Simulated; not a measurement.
# Ag2InLi, PBE: a self-consistent calculation at fixed positions

Program: an electronic-structure code (development build), plane waves with its own PAW datasets. The cell matches entry 1509646 of the Crystallography Open Database, at 0.971 times its volume per atom.

## Input

Lengths are in Å, energies in eV and positions fractional. Keys for the starting density, mixing and convergence are left out.

```yaml
crystal:
  lattice:
    - [0.0, 3.252371, 3.252371]
    - [3.252371, 0.0, 3.252371]
    - [3.252371, 3.252371, 0.0]
  atoms:
    - { symbol: Ag, position: [0.25, 0.25, 0.25] }
    - { symbol: Ag, position: [0.75, 0.75, 0.75] }
    - { symbol: In, position: [0.0, 0.0, 0.0] }
    - { symbol: Li, position: [0.5, 0.5, 0.5] }
kpoints:
  mp_grid: { grid: [5, 5, 5], shift: [0.0, 0.0, 0.0] }
magnetization:
  spin_polarized: false
scf:
  occupations: { method: fermi_dirac }
  lower_state_search: "off"
hamiltonian:
  pseudopotentials: { kind: paw }
  xc: pbe
basis:
  ecutwfc: 420
```

## Result

- Free energy: -20984.4818 eV per cell, -5246.1204 eV per atom (its zero depends on the PAW datasets)
- Energy extrapolated to zero smearing: -20984.4581 eV per cell
- Valence electrons: 54
- k-points at the start of the run: 10
- Spin: not polarised

Electrons near each atom are the smooth valence density's integral over a sphere (radii in Å: Ag 1.40, In 1.40, Li 1.40). The spheres may overlap, only waves up to 11 Å⁻¹ are summed, and the values aren't ionic charges.

| Atom | Electrons |
|---|---|
| Ag 1 | 18.12 |
| Ag 2 | 18.12 |
| In 3 | 11.60 |
| Li 4 | 2.79 |

Long-wave Fourier components of the smooth valence density, as its integral over the cell times exp(-iG·r), in electrons:

| h k l | d, Å | Re | Im |
|---|---|---|---|
| 0 0 1 | 3.756 | 6.85 | 0.00 |
| 0 1 0 | 3.756 | 6.85 | 0.00 |
| 1 0 0 | 3.756 | 6.85 | 0.00 |
| 1 1 1 | 3.756 | 6.85 | 0.00 |
| 0 1 1 | 3.252 | -16.6 | 0.00 |
| 1 0 1 | 3.252 | -16.6 | 0.00 |
| 1 1 0 | 3.252 | -16.6 | 0.00 |
| 0 1 -1 | 2.300 | 27.1 | 0.00 |
| 1 0 -1 | 2.300 | 27.1 | 0.00 |
| 1 1 2 | 2.300 | 27.1 | 0.00 |
| 1 2 1 | 2.300 | 27.1 | 0.00 |
| 1 -1 0 | 2.300 | 27.1 | 0.00 |
| 2 1 1 | 2.300 | 27.1 | 0.00 |
| 1 1 -1 | 1.961 | 3.12 | 0.00 |

This state isn't known to be the ground state.
